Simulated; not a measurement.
# O4Bi2K2, PBE: a self-consistent calculation at fixed positions

Program: an electronic-structure code (development build), plane waves with its own PAW datasets. The cell is strained, with displaced atoms. It was generated, and needn't be a real material.

## Input

Lengths are in Å, energies in eV and positions fractional. Keys for the starting density, mixing and convergence are left out.

```yaml
crystal:
  lattice:
    - [3.813884, 3.874264, -0.010023]
    - [3.825061, -3.88534, -0.00799]
    - [3.346465, -0.003575, -4.785858]
  atoms:
    - { symbol: O, position: [0.552389, 0.9162, 0.706342] }
    - { symbol: O, position: [0.104624, 0.497342, 0.7685] }
    - { symbol: O, position: [0.482916, 0.112172, 0.248421] }
    - { symbol: O, position: [0.933307, 0.586251, 0.216409] }
    - { symbol: Bi, position: [0.163674, 0.853947, 0.756631] }
    - { symbol: Bi, position: [0.826189, 0.140706, 0.267903] }
    - { symbol: K, position: [0.60596, 0.418125, 0.762921] }
    - { symbol: K, position: [0.362983, 0.58136, 0.278963] }
kpoints:
  mp_grid: { grid: [4, 4, 4], shift: [0.0, 0.5, 0.5] }
magnetization:
  spin_polarized: false
scf:
  occupations: { method: fermi_dirac }
  lower_state_search: "off"
hamiltonian:
  pseudopotentials: { kind: paw }
  xc: pbe
basis:
  ecutwfc: 420
```

## Result

- Free energy: -30137.5765 eV per cell, -3767.1971 eV per atom (its zero depends on the PAW datasets)
- Energy extrapolated to zero smearing: -30137.5764 eV per cell
- Valence electrons: 72
- k-points at the start of the run: 32
- Spin: not polarised

Electrons near each atom are the smooth valence density's integral over a sphere (radii in Å: O 0.95, Bi 1.40, K 1.40). The spheres may overlap, only waves up to 11 Å⁻¹ are summed, and the values aren't ionic charges.

| Atom | Electrons |
|---|---|
| O 1 | 5.73 |
| O 2 | 5.72 |
| O 3 | 5.73 |
| O 4 | 5.60 |
| Bi 5 | 13.18 |
| Bi 6 | 13.03 |
| K 7 | 7.96 |
| K 8 | 7.96 |

Long-wave Fourier components of the smooth valence density, as the integral over the cell of the density times exp(-iG·r), in electrons:

| h k l | d, Å | Re | Im |
|---|---|---|---|
| 0 1 0 | 4.874 | 0.58 | 2.16 |
| 1 0 0 | 4.861 | -0.17 | -0.60 |
| 0 0 1 | 4.778 | -1.10 | 0.02 |
| 0 1 1 | 4.592 | -16.4 | -0.54 |
| 1 0 1 | 4.584 | 15.8 | -1.03 |
| 1 -1 0 | 3.880 | -17.6 | -0.64 |
| 1 1 1 | 3.802 | 5.97 | 0.98 |
| 1 1 0 | 3.125 | 9.33 | 6.80 |
| 1 -1 1 | 3.013 | 11.1 | -3.35 |
| 1 -1 -1 | 3.011 | -11.1 | -4.22 |
| 1 1 2 | 2.845 | -10.3 | 1.65 |
| 0 1 -1 | 2.835 | 7.34 | 0.61 |
| 1 0 -1 | 2.832 | -6.55 | 0.00 |
| 0 2 1 | 2.719 | -32.9 | 3.61 |

This state isn't known to be the ground state.
